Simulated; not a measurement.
# O24Te6Se6, r2SCAN: a self-consistent calculation at fixed positions

Program: an electronic-structure code (development build), plane waves with its own PAW datasets. The cell is a slab in vacuum. It was generated, and needn't be a real material.

## Input

Lengths are in Å, energies in eV and positions fractional. Keys for the starting density, mixing and convergence are left out.

```yaml
crystal:
  lattice:
    - [7.198565, 0.0, 0.0]
    - [-1.17543, 4.207464, 0.0]
    - [0.0, 0.0, 34.19036829]
  atoms:
    - { symbol: O, position: [0.172856, 0.328507, 0.25452718] }
    - { symbol: O, position: [0.725488, 0.080355, 0.42789327] }
    - { symbol: O, position: [0.298873, 0.841205, 0.60660451] }
    - { symbol: Te, position: [0.033265, 0.257125, 0.31097276] }
    - { symbol: Te, position: [0.611937, 0.006635, 0.48961252] }
    - { symbol: Te, position: [0.17964, 0.757847, 0.66516482] }
    - { symbol: O, position: [0.256907, 0.667429, 0.33669714] }
    - { symbol: O, position: [0.825109, 0.446598, 0.51087798] }
    - { symbol: O, position: [0.385753, 0.196378, 0.68944252] }
    - { symbol: O, position: [0.940546, 0.616441, 0.30119879] }
    - { symbol: O, position: [0.510701, 0.344849, 0.47693615] }
    - { symbol: O, position: [0.072255, 0.085669, 0.65323926] }
    - { symbol: O, position: [0.901293, 0.176424, 0.36687367] }
    - { symbol: O, position: [0.475908, 0.91226, 0.54348145] }
    - { symbol: O, position: [0.030293, 0.669061, 0.71687463] }
    - { symbol: O, position: [0.475353, 0.824304, 0.24860803] }
    - { symbol: O, position: [0.044011, 0.568418, 0.42589816] }
    - { symbol: O, position: [0.613486, 0.328131, 0.60169571] }
    - { symbol: Se, position: [0.461319, 0.712394, 0.36018641] }
    - { symbol: Se, position: [0.040935, 0.462114, 0.53385042] }
    - { symbol: Se, position: [0.612301, 0.20767, 0.7104236] }
    - { symbol: Te, position: [0.692269, 0.592113, 0.27285488] }
    - { symbol: Te, position: [0.262747, 0.356102, 0.44790614] }
    - { symbol: Te, position: [0.838692, 0.090197, 0.6243266] }
    - { symbol: O, position: [0.783904, 0.016033, 0.28467738] }
    - { symbol: O, position: [0.352327, 0.779028, 0.46031544] }
    - { symbol: O, position: [0.945851, 0.550962, 0.63698567] }
    - { symbol: O, position: [0.397566, 0.423515, 0.39544177] }
    - { symbol: O, position: [0.973026, 0.166019, 0.56975803] }
    - { symbol: O, position: [0.54342, 0.939855, 0.74687061] }
    - { symbol: O, position: [0.541992, 0.498276, 0.32937794] }
    - { symbol: O, position: [0.13336, 0.247013, 0.50398685] }
    - { symbol: O, position: [0.691082, 0.001386, 0.67828205] }
    - { symbol: Se, position: [0.845972, 0.386294, 0.39991423] }
    - { symbol: Se, position: [0.412436, 0.155928, 0.57791153] }
    - { symbol: Se, position: [0.98687, 0.906723, 0.75139197] }
kpoints:
  mp_grid: { grid: [3, 4, 1], shift: [0.5, 0.5, 0.0] }
magnetization:
  spin_polarized: false
scf:
  occupations: { method: fermi_dirac }
  lower_state_search: "off"
hamiltonian:
  pseudopotentials: { kind: paw }
  xc: r2scan
efield:
  axis: 3
  dipole_correction: true
  amplitude: 0.286
basis:
  ecutwfc: 500
```

## Result

- Free energy: -88441.9431 eV per cell, -2456.7206 eV per atom (its zero depends on the PAW datasets)
- Energy extrapolated to zero smearing: -88441.7259 eV per cell
- Valence electrons: 336
- k-points at the start of the run: 6
- Spin: not polarised

Electrons near each atom are the smooth valence density's integral over a sphere (radii in Å: O 0.95, Te 1.40, Se 1.40). The spheres may overlap, only waves up to 11 Å⁻¹ are summed, and the values aren't ionic charges.

| Atom | Electrons |
|---|---|
| O 1 | 5.33 |
| O 2 | 5.81 |
| O 3 | 5.79 |
| Te 4 | 14.25 |
| Te 5 | 14.21 |
| Te 6 | 14.49 |
| O 7 | 5.84 |
| O 8 | 5.74 |
| O 9 | 5.70 |
| O 10 | 5.82 |
| O 11 | 5.83 |
| O 12 | 5.90 |
| O 13 | 5.98 |
| O 14 | 5.79 |
| O 15 | 5.80 |
| O 16 | 5.31 |
| O 17 | 5.81 |
| O 18 | 5.81 |
| Se 19 | 17.23 |
| Se 20 | 16.69 |
| Se 21 | 16.91 |
| Te 22 | 14.24 |
| Te 23 | 14.48 |
| Te 24 | 14.21 |
| O 25 | 5.84 |
| O 26 | 5.83 |
| O 27 | 5.81 |
| O 28 | 5.84 |
| O 29 | 5.77 |
| O 30 | 5.65 |
| O 31 | 5.88 |
| O 32 | 5.87 |
| O 33 | 5.91 |
| Se 34 | 17.42 |
| Se 35 | 16.79 |
| Se 36 | 15.37 |

Long-wave Fourier components of the smooth valence density, as the integral over the cell of the density times exp(-iG·r), in electrons:

| h k l | d, Å | Re | Im |
|---|---|---|---|
| 0 0 1 | 34.190 | -202 | 3.38 |
| 0 0 2 | 17.095 | -17.8 | 0.21 |
| 0 0 3 | 11.397 | 65.4 | -2.98 |
| 0 0 4 | 8.548 | 16.8 | 1.20 |
| 1 0 0 | 6.933 | 7.22 | 9.96 |
| 0 0 5 | 6.838 | -38.9 | -3.79 |
| 1 0 1 | 6.795 | 6.58 | 14.1 |
| 1 0 -1 | 6.795 | -4.28 | -7.86 |
| 1 0 2 | 6.425 | -19.2 | -26.1 |
| 1 0 -2 | 6.425 | -7.74 | -13.2 |
| 1 0 3 | 5.923 | 12.8 | 14.9 |
| 1 0 -3 | 5.923 | 13.8 | 6.46 |
| 0 0 6 | 5.698 | -10.3 | 9.38 |
| 1 0 4 | 5.385 | 0.09 | -1.11 |

This state isn't known to be the ground state.
